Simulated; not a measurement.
# Er3In, a composed functional: a self-consistent calculation at fixed positions

Program: an electronic-structure code (development build), plane waves with its own PAW datasets. The cell is a crystal's, with a point defect. It was generated, and needn't be a real material.

## Input

Lengths are in Å, energies in eV and positions fractional. Keys for the starting density, mixing and convergence are left out.

```yaml
crystal:
  lattice:
    - [4.589643, 0.019277, -0.145482]
    - [0.019277, 4.669393, 0.042325]
    - [-0.145482, 0.042325, 4.578279]
  atoms:
    - { symbol: Er, position: [0.494368, 0.481947, 0.015833] }
    - { symbol: Er, position: [0.003667, 0.496293, 0.521284] }
    - { symbol: Er, position: [0.52118, 0.029125, 0.515964] }
    - { symbol: In, position: [0.052873, 0.057201, 0.027907] }
kpoints:
  mp_grid: { grid: [4, 4, 4], shift: [0.5, 0.0, 0.0] }
magnetization:
  spin_polarized: false
scf:
  occupations: { method: fermi_dirac }
  lower_state_search: "off"
hamiltonian:
  pseudopotentials: { kind: paw }
  xc: { exchange: b88, correlation: pbe }
basis:
  ecutwfc: 420
```

## Result

- Free energy: -41973.1144 eV per cell, -10493.2786 eV per atom (its zero depends on the PAW datasets)
- Energy extrapolated to zero smearing: -41972.3702 eV per cell
- Valence electrons: 79
- k-points at the start of the run: 32
- Spin: not polarised

Electrons near each atom are the smooth valence density's integral over a sphere (radii in Å: Er 1.40, In 1.40). The spheres may overlap, only waves up to 11 Å⁻¹ are summed, and the values aren't ionic charges.

| Atom | Electrons |
|---|---|
| Er 1 | 20.21 |
| Er 2 | 20.18 |
| Er 3 | 20.17 |
| In 4 | 11.73 |

Long-wave Fourier components of the smooth valence density, as its integral over the cell times exp(-iG·r), in electrons:

| h k l | d, Å | Re | Im |
|---|---|---|---|
| 0 1 0 | 4.669 | -8.72 | -9.41 |
| 1 0 0 | 4.583 | -8.25 | -2.00 |
| 0 0 1 | 4.571 | -7.84 | 0.64 |
| 1 0 -1 | 3.344 | -7.05 | -5.62 |
| 0 1 1 | 3.297 | -7.76 | -1.81 |
| 1 1 0 | 3.285 | -8.45 | 1.82 |
| 1 -1 0 | 3.255 | -7.12 | -1.03 |
| 0 1 -1 | 3.236 | -7.02 | -1.05 |
| 1 0 1 | 3.138 | -8.22 | -4.00 |
| 1 -1 -1 | 2.728 | 47.4 | 4.90 |
| 1 1 -1 | 2.710 | 45.7 | -1.14 |
| 1 1 1 | 2.628 | 42.7 | -11.5 |
| 1 -1 1 | 2.582 | 45.1 | -6.26 |
| 0 2 0 | 2.334 | 39.4 | -4.83 |

This state isn't known to be the ground state.
